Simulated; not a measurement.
# CdK4P2, PBE: a self-consistent calculation at fixed positions

Program: an electronic-structure code (development build), plane waves with its own PAW datasets. The cell is a known structure type with other elements put in, then strained and with its atoms displaced. It was generated, and needn't be a real material.

## Input

Lengths are in Å, energies in eV and positions fractional. Keys for the starting density, mixing and convergence are left out.

```yaml
crystal:
  lattice:
    - [2.987825, 5.326209, -0.020311]
    - [-3.404241, 5.566626, -0.002605]
    - [-3.293469, 1.91473, 10.41792]
  atoms:
    - { symbol: Cd, position: [0.014387, 0.005541, 0.998551] }
    - { symbol: K, position: [0.377275, 0.230564, 0.17714] }
    - { symbol: K, position: [0.592921, 0.790329, 0.828748] }
    - { symbol: P, position: [0.093552, 0.826227, 0.278084] }
    - { symbol: P, position: [0.897403, 0.150669, 0.74654] }
    - { symbol: K, position: [0.215749, 0.587398, 0.610989] }
    - { symbol: K, position: [0.783129, 0.396521, 0.386585] }
kpoints:
  mp_grid: { grid: [4, 4, 2], shift: [0.5, 0.5, 0.0] }
magnetization:
  spin_polarized: false
scf:
  occupations: { method: fermi_dirac, width: 0.0411 }
  lower_state_search: "off"
hamiltonian:
  pseudopotentials: { kind: paw }
  xc: pbe
basis:
  ecutwfc: 420
```

## Result

- Free energy: -15917.9526 eV per cell, -2273.9932 eV per atom (its zero depends on the PAW datasets)
- Energy extrapolated to zero smearing: -15917.9523 eV per cell
- Valence electrons: 66
- k-points at the start of the run: 16
- Spin: not polarised

Electrons near each atom are the smooth valence density's integral over a sphere (radii in Å: Cd 1.40, K 1.40, P 1.39). The spheres may overlap, only waves up to 11 Å⁻¹ are summed, and the values aren't ionic charges.

| Atom | Electrons |
|---|---|
| Cd 1 | 18.61 |
| K 2 | 7.79 |
| K 3 | 7.79 |
| P 4 | 4.05 |
| P 5 | 4.11 |
| K 6 | 7.79 |
| K 7 | 7.79 |

Long-wave Fourier components of the smooth valence density, as its integral over the cell times exp(-iG·r), in electrons:

| h k l | d, Å | Re | Im |
|---|---|---|---|
| 0 0 1 | 10.413 | 13.2 | -0.01 |
| 0 1 1 | 5.603 | 16.5 | 0.67 |
| 1 1 0 | 5.358 | 19.0 | -1.46 |
| 0 1 0 | 5.343 | 12.4 | -1.05 |
| 1 0 0 | 5.246 | 15.6 | -2.41 |
| 0 0 2 | 5.206 | 3.49 | 1.89 |
| 1 1 1 | 5.126 | 10.1 | -2.65 |
| 1 0 -1 | 5.053 | 12.4 | -0.95 |
| 0 1 2 | 4.606 | 5.44 | 1.73 |
| 1 1 -1 | 4.470 | 5.04 | -3.11 |
| 1 0 1 | 4.387 | 6.22 | -1.91 |
| 0 1 -1 | 4.202 | 35.3 | -1.57 |
| 1 1 2 | 4.091 | 34.2 | -0.64 |
| 1 0 -2 | 4.068 | 34.8 | -1.28 |

This state isn't known to be the ground state.
